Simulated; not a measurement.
# Cd2Ti2F12, PBE: a self-consistent calculation at fixed positions

Program: an electronic-structure code (development build), plane waves with its own PAW datasets. The cell is a known structure type with other elements put in, at an estimated volume. It was generated, and needn't be a real material.

## Input

Lengths are in Å, energies in eV and positions fractional. Keys for the starting density, mixing and convergence are left out.

```yaml
crystal:
  lattice:
    - [2.58775758, 4.48212585, 0.0]
    - [-5.17551517, 8.96425169, 0.0]
    - [0.0, -2.98808456, 4.72408642]
  atoms:
    - { symbol: Cd, position: [0.5, 0.25, 0.5] }
    - { symbol: Cd, position: [0.5, 0.75, 0.5] }
    - { symbol: Ti, position: [0.0, 0.0, 0.0] }
    - { symbol: Ti, position: [0.0, 0.5, 0.0] }
    - { symbol: F, position: [0.22, 0.315, 0.775] }
    - { symbol: F, position: [0.22, 0.815, 0.775] }
    - { symbol: F, position: [0.925, 0.11, 0.775] }
    - { symbol: F, position: [0.925, 0.61, 0.775] }
    - { symbol: F, position: [0.63, 0.4625, 0.775] }
    - { symbol: F, position: [0.63, 0.9625, 0.775] }
    - { symbol: F, position: [0.78, 0.185, 0.225] }
    - { symbol: F, position: [0.78, 0.685, 0.225] }
    - { symbol: F, position: [0.075, 0.39, 0.225] }
    - { symbol: F, position: [0.075, 0.89, 0.225] }
    - { symbol: F, position: [0.37, 0.0375, 0.225] }
    - { symbol: F, position: [0.37, 0.5375, 0.225] }
kpoints:
  mp_grid: { grid: [4, 2, 4], shift: [0.0, 0.5, 0.0] }
magnetization:
  spin_polarized: false
scf:
  occupations: { method: cold, width: 0.0599 }
hamiltonian:
  pseudopotentials: { kind: paw }
  xc: pbe
basis:
  ecutwfc: 420
```

## Result

- Free energy: -31222.5234 eV per cell, -1951.4077 eV per atom (its zero depends on the PAW datasets)
- Energy extrapolated to zero smearing: -31222.5234 eV per cell
- Valence electrons: 148
- k-points at the start of the run: 16
- Spin: not polarised

Electrons near each atom are the smooth valence density's integral over a sphere (radii in Å: Cd 1.40, Ti 1.40, F 0.96). The spheres may overlap, only waves up to 11 Å⁻¹ are summed, and the values aren't ionic charges.

| Atom | Electrons |
|---|---|
| Cd 1 | 18.54 |
| Cd 2 | 18.54 |
| Ti 3 | 12.55 |
| Ti 4 | 12.55 |
| F 5 | 6.73 |
| F 6 | 6.73 |
| F 7 | 6.73 |
| F 8 | 6.73 |
| F 9 | 6.73 |
| F 10 | 6.73 |
| F 11 | 6.73 |
| F 12 | 6.73 |
| F 13 | 6.73 |
| F 14 | 6.73 |
| F 15 | 6.73 |
| F 16 | 6.73 |

Long-wave Fourier components of the smooth valence density, as its integral over the cell times exp(-iG·r), in electrons:

| h k l | d, Å | Re | Im |
|---|---|---|---|
| 0 0 1 | 4.724 | -2.64 | 0.00 |
| 1 0 0 | 4.274 | -4.50 | 0.00 |
| 0 2 0 | 4.274 | -4.50 | 0.00 |
| 1 2 -1 | 4.274 | -4.50 | 0.00 |
| 1 0 -1 | 3.788 | 53.0 | 0.00 |
| 0 2 -1 | 3.788 | 53.0 | 0.00 |
| 1 2 0 | 3.788 | 53.0 | 0.00 |
| 0 2 1 | 2.780 | 36.0 | 0.00 |
| 1 0 1 | 2.780 | 36.0 | 0.00 |
| 1 2 -2 | 2.780 | 36.0 | 0.00 |
| 1 -2 0 | 2.588 | 8.78 | 0.00 |
| 2 2 -1 | 2.588 | 8.78 | 0.00 |
| 1 4 -1 | 2.588 | 8.78 | 0.00 |
| 1 0 -2 | 2.396 | -17.0 | 0.00 |

This state isn't known to be the ground state.
